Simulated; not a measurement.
# NiCu2I4, PBEsol: a self-consistent calculation at fixed positions

Program: an electronic-structure code (development build), plane waves with its own PAW datasets. The cell is a known structure type with other elements put in, at an estimated volume. It was generated, and needn't be a real material.

## Input

Lengths are in Å, energies in eV and positions fractional. Keys for the starting density, mixing and convergence are left out.

```yaml
crystal:
  lattice:
    - [5.87351317, 0.0, 0.0]
    - [0.0, 5.87351317, 0.0]
    - [0.0, 0.0, 5.92664482]
  atoms:
    - { symbol: Ni, position: [0.0, 0.0, 0.0], spin: 2, spin_axis: [0.73535, -0.60992, -0.29541] }
    - { symbol: Cu, position: [0.0, 0.5, 0.5], spin: 1, spin_axis: [-0.52874, 0.20789, -0.82293] }
    - { symbol: Cu, position: [0.5, 0.0, 0.5], spin: 1, spin_axis: [0.17745, 0.42221, -0.88896] }
    - { symbol: I, position: [0.255, 0.255, 0.275] }
    - { symbol: I, position: [0.255, 0.745, 0.725] }
    - { symbol: I, position: [0.745, 0.745, 0.275] }
    - { symbol: I, position: [0.745, 0.255, 0.725] }
kpoints:
  mp_grid: { grid: [3, 3, 3], shift: [0.5, 0.5, 0.5] }
magnetization:
  noncollinear: true
  spin_orbit: false
scf:
  occupations: { method: fermi_dirac }
hamiltonian:
  pseudopotentials: { kind: paw }
  xc: pbesol
basis:
  ecutwfc: 420
```

## Result

- Free energy: -48711.7931 eV per cell, -6958.8276 eV per atom (its zero depends on the PAW datasets)
- Energy extrapolated to zero smearing: -48711.6891 eV per cell
- Valence electrons: 124
- k-points at the start of the run: 9
- Spin: spinor wavefunctions
- Total spin moment of the cell: about (1.0, -0.8, -0.5) μB

Electrons near each atom are the smooth valence density's integral over a sphere (radii in Å: Ni 1.38, Cu 1.40, I 1.40). The spheres may overlap, only waves up to 11 Å⁻¹ are summed, and the values aren't ionic charges. The spin moments are the program's own, under a smooth weight round each atom that overlaps its neighbours', so an atom can show some of a neighbour's spin and they needn't add up to the total.

| Atom | Electrons | Spin moment (x, y, z), μB |
|---|---|---|
| Ni 1 | 17.23 | 0.68, -0.56, -0.31 |
| Cu 2 | 18.82 | 0.04, -0.03, -0.02 |
| Cu 3 | 18.82 | 0.04, -0.03, -0.02 |
| I 4 | 15.22 | 0.03, -0.03, -0.01 |
| I 5 | 15.22 | 0.03, -0.03, -0.01 |
| I 6 | 15.22 | 0.03, -0.03, -0.01 |
| I 7 | 15.22 | 0.03, -0.03, -0.01 |

Long-wave Fourier components of the smooth valence density, as its integral over the cell times exp(-iG·r), in electrons:

| h k l | d, Å | Re | Im |
|---|---|---|---|
| 0 0 1 | 5.927 | -27.7 | 0.00 |
| 0 1 0 | 5.873 | 14.7 | 0.00 |
| 1 0 0 | 5.873 | 14.7 | 0.00 |
| 0 1 1 | 4.172 | 15.5 | 0.00 |
| 0 1 -1 | 4.172 | 15.5 | 0.00 |
| 1 0 1 | 4.172 | 15.5 | 0.00 |
| 1 0 -1 | 4.172 | 15.5 | 0.00 |
| 1 1 0 | 4.153 | -17.2 | 0.00 |
| 1 -1 0 | 4.153 | -17.2 | 0.00 |
| 1 1 1 | 3.401 | 45.0 | 44.0 |
| 1 1 -1 | 3.401 | 45.0 | -44.0 |
| 1 -1 1 | 3.401 | 45.0 | -44.0 |
| 1 -1 -1 | 3.401 | 45.0 | 44.0 |
| 0 0 2 | 2.963 | 4.47 | 0.00 |

This state isn't known to be the ground state.
